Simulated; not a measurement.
# Fe2Zr4, a composed functional: a self-consistent calculation at fixed positions

Program: an electronic-structure code (development build), plane waves with its own PAW datasets. The cell matches entry 1523794 of the Crystallography Open Database, at 1.047 times its volume per atom.

## Input

Lengths are in Å, energies in eV and positions fractional. Keys for the starting density, mixing and convergence are left out.

```yaml
crystal:
  lattice:
    - [-3.241421, 3.241421, 2.840876]
    - [3.241421, -3.241421, 2.840876]
    - [3.241421, 3.241421, -2.840876]
  atoms:
    - { symbol: Fe, position: [0.25, 0.25, 0.0] }
    - { symbol: Fe, position: [0.75, 0.75, 0.0] }
    - { symbol: Zr, position: [0.6728, 0.1728, 0.8456] }
    - { symbol: Zr, position: [0.1728, 0.3272, 0.5] }
    - { symbol: Zr, position: [0.3272, 0.8272, 0.1544] }
    - { symbol: Zr, position: [0.8272, 0.6728, 0.5] }
kpoints:
  mp_grid: { grid: [4, 4, 4], shift: [0.5, 0.5, 0.5] }
magnetization:
  spin_polarized: false
scf:
  occupations: { method: fermi_dirac }
  lower_state_search: "off"
hamiltonian:
  pseudopotentials: { kind: paw }
  xc: { exchange: b88, correlation: lda }
basis:
  ecutwfc: 420
```

## Result

- Free energy: -26002.8278 eV per cell, -4333.8046 eV per atom (its zero depends on the PAW datasets)
- Energy extrapolated to zero smearing: -26002.6887 eV per cell
- Valence electrons: 80
- k-points at the start of the run: 11
- Spin: not polarised

Electrons near each atom are the smooth valence density's integral over a sphere (radii in Å: Fe 1.40, Zr 1.40). The spheres may overlap, only waves up to 11 Å⁻¹ are summed, and the values aren't ionic charges.

| Atom | Electrons |
|---|---|
| Fe 1 | 15.85 |
| Fe 2 | 15.85 |
| Zr 3 | 10.06 |
| Zr 4 | 10.06 |
| Zr 5 | 10.06 |
| Zr 6 | 10.06 |

Long-wave Fourier components of the smooth valence density, as its integral over the cell times exp(-iG·r), in electrons:

| h k l | d, Å | Re | Im |
|---|---|---|---|
| 0 0 1 | 4.584 | 20.1 | 0.00 |
| 1 -1 0 | 4.584 | 20.1 | 0.00 |
| 1 -1 1 | 3.241 | 9.42 | 0.00 |
| 1 -1 -1 | 3.241 | 9.42 | 0.00 |
| 1 1 -1 | 2.841 | -0.14 | 0.00 |
| 0 1 1 | 2.582 | 14.3 | 0.00 |
| 0 1 -2 | 2.582 | -14.3 | 0.00 |
| 1 0 1 | 2.582 | -14.3 | 0.00 |
| 1 0 -2 | 2.582 | 14.3 | 0.00 |
| 1 -2 1 | 2.582 | 14.3 | 0.00 |
| 2 -1 0 | 2.582 | 14.3 | 0.00 |
| 1 -2 0 | 2.582 | -14.3 | 0.00 |
| 2 -1 -1 | 2.582 | -14.3 | 0.00 |
| 1 1 0 | 2.415 | -23.6 | 0.00 |

This state isn't known to be the ground state.
